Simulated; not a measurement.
# SnCl2N2H4, r2SCAN: a self-consistent calculation at fixed positions

Program: an electronic-structure code (development build), plane waves with its own PAW datasets. The cell is a known structure type with other elements put in, at an estimated volume, with no exact symmetry. It was generated, and needn't be a real material.

## Input

Lengths are in Å, energies in eV and positions fractional. Keys for the starting density, mixing and convergence are left out.

```yaml
crystal:
  lattice:
    - [-0.03020445, 3.79512893, 0.03073697]
    - [6.16538131, -1.94727313, -0.07946253]
    - [1.6285528, -0.05860256, -5.40906405]
  atoms:
    - { symbol: Sn, position: [0.985353, 0.997646, 0.00275] }
    - { symbol: Cl, position: [0.884332, 0.764665, 0.750686] }
    - { symbol: Cl, position: [0.129806, 0.243808, 0.242908] }
    - { symbol: "N", position: [0.590781, 0.21932, 0.757073] }
    - { symbol: "N", position: [0.371077, 0.763938, 0.232161] }
    - { symbol: H, position: [0.60108, 0.2057, 0.567276] }
    - { symbol: H, position: [0.407821, 0.795108, 0.417189] }
    - { symbol: H, position: [0.696185, 0.398234, 0.764889] }
    - { symbol: H, position: [0.307254, 0.593993, 0.218528] }
kpoints:
  mp_grid: { grid: [5, 3, 4], shift: [0.0, 0.5, 0.0] }
magnetization:
  spin_polarized: false
scf:
  occupations: { method: fermi_dirac }
  lower_state_search: "off"
hamiltonian:
  pseudopotentials: { kind: paw }
  xc: r2scan
basis:
  ecutwfc: 500
```

## Result

- Free energy: -9042.4217 eV per cell, -1004.7135 eV per atom (its zero depends on the PAW datasets)
- Energy extrapolated to zero smearing: -9042.4216 eV per cell
- Valence electrons: 42
- k-points at the start of the run: 31
- Spin: not polarised

Electrons near each atom are the smooth valence density's integral over a sphere (radii in Å: Sn 1.40, Cl 1.28, N 1.02, H 0.66). The spheres may overlap, only waves up to 11 Å⁻¹ are summed, and the values aren't ionic charges.

| Atom | Electrons |
|---|---|
| Sn 1 | 12.09 |
| Cl 2 | 6.29 |
| Cl 3 | 6.28 |
| N 4 | 5.00 |
| N 5 | 5.02 |
| H 6 | 0.81 |
| H 7 | 0.78 |
| H 8 | 0.79 |
| H 9 | 0.85 |

Long-wave Fourier components of the smooth valence density, as its integral over the cell times exp(-iG·r), in electrons:

| h k l | d, Å | Re | Im |
|---|---|---|---|
| 0 1 0 | 5.870 | 12.8 | 0.19 |
| 0 0 1 | 5.391 | 11.1 | -0.18 |
| 0 1 1 | 4.736 | 9.71 | 0.88 |
| 1 -1 0 | 3.622 | 8.60 | 0.24 |
| 1 0 0 | 3.599 | 7.93 | -0.11 |
| 0 1 -1 | 3.487 | 8.17 | -0.18 |
| 1 -1 -1 | 3.168 | -2.47 | 0.86 |
| 1 0 1 | 3.104 | -2.16 | -0.05 |
| 0 2 1 | 2.977 | 8.32 | 0.31 |
| 0 2 0 | 2.935 | -5.94 | -0.07 |
| 1 0 -1 | 2.894 | 18.2 | 0.76 |
| 1 -1 1 | 2.867 | 18.2 | 0.94 |
| 0 1 2 | 2.785 | 7.12 | -0.10 |
| 1 -2 0 | 2.739 | 8.45 | 0.44 |

This state isn't known to be the ground state.
